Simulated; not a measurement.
# N2H12B2, r2SCAN: a self-consistent calculation at fixed positions

Program: an electronic-structure code (development build), plane waves with its own PAW datasets. The cell is strained, with displaced atoms. It was generated, and needn't be a real material.

## Input

Lengths are in Å, energies in eV and positions fractional. Keys for the starting density, mixing and convergence are left out.

```yaml
crystal:
  lattice:
    - [5.28588, 0.001567, -0.112775]
    - [0.001419, 4.862272, 0.045829]
    - [-0.104226, 0.046757, 4.981942]
  atoms:
    - { symbol: "N", position: [0.005492, 0.230466, 0.295216] }
    - { symbol: "N", position: [0.501808, 0.775387, 0.814523] }
    - { symbol: H, position: [0.999069, 0.453787, 0.315981] }
    - { symbol: H, position: [0.515526, 0.548978, 0.842701] }
    - { symbol: H, position: [0.128959, 0.136134, 0.370298] }
    - { symbol: H, position: [0.355322, 0.845141, 0.914434] }
    - { symbol: H, position: [0.859892, 0.145732, 0.391003] }
    - { symbol: H, position: [0.633519, 0.859807, 0.897573] }
    - { symbol: B, position: [0.997259, 0.173141, 0.001272] }
    - { symbol: B, position: [0.489458, 0.812801, 0.499033] }
    - { symbol: H, position: [0.006714, 0.956993, 0.934932] }
    - { symbol: H, position: [0.502708, 0.03662, 0.451846] }
    - { symbol: H, position: [0.176748, 0.238321, 0.901171] }
    - { symbol: H, position: [0.299736, 0.727692, 0.396572] }
    - { symbol: H, position: [0.825384, 0.269664, 0.912653] }
    - { symbol: H, position: [0.689985, 0.72693, 0.394141] }
kpoints:
  mp_grid: { grid: [4, 4, 4], shift: [0.0, 0.5, 0.0] }
magnetization:
  spin_polarized: false
scf:
  occupations: { method: fermi_dirac }
  lower_state_search: "off"
hamiltonian:
  pseudopotentials: { kind: paw }
  xc: r2scan
basis:
  ecutwfc: 500
```

## Result

- Free energy: -1276.0956 eV per cell, -79.7560 eV per atom (its zero depends on the PAW datasets)
- Energy extrapolated to zero smearing: -1276.0956 eV per cell
- Valence electrons: 28
- k-points at the start of the run: 32
- Spin: not polarised

Electrons near each atom are the smooth valence density's integral over a sphere (radii in Å: N 1.02, H 0.66, B 1.15). The spheres may overlap, only waves up to 11 Å⁻¹ are summed, and the values aren't ionic charges.

| Atom | Electrons |
|---|---|
| N 1 | 5.78 |
| N 2 | 5.68 |
| H 3 | 0.81 |
| H 4 | 0.79 |
| H 5 | 1.31 |
| H 6 | 0.98 |
| H 7 | 0.98 |
| H 8 | 1.22 |
| B 9 | 4.28 |
| B 10 | 3.80 |
| H 11 | 0.88 |
| H 12 | 0.88 |
| H 13 | 0.86 |
| H 14 | 0.81 |
| H 15 | 0.89 |
| H 16 | 0.75 |

Long-wave Fourier components of the smooth valence density, as its integral over the cell times exp(-iG·r), in electrons:

| h k l | d, Å | Re | Im |
|---|---|---|---|
| 1 0 0 | 5.282 | 0.28 | -0.18 |
| 0 0 1 | 4.978 | 0.83 | -0.45 |
| 0 1 0 | 4.862 | 5.01 | 0.08 |
| 1 0 -1 | 3.702 | 2.01 | 8.16 |
| 1 1 0 | 3.579 | 0.13 | -13.7 |
| 1 -1 0 | 3.575 | 0.08 | 13.2 |
| 1 0 1 | 3.549 | 1.47 | -7.67 |
| 0 1 1 | 3.511 | -6.52 | -0.88 |
| 0 1 -1 | 3.446 | 7.09 | -1.25 |
| 1 -1 -1 | 2.964 | 1.76 | 0.72 |
| 1 1 -1 | 2.927 | 2.07 | -0.51 |
| 1 1 1 | 2.886 | 1.66 | -0.88 |
| 1 -1 1 | 2.847 | 2.17 | 0.26 |
| 2 0 0 | 2.641 | 8.65 | -0.33 |

This state isn't known to be the ground state.
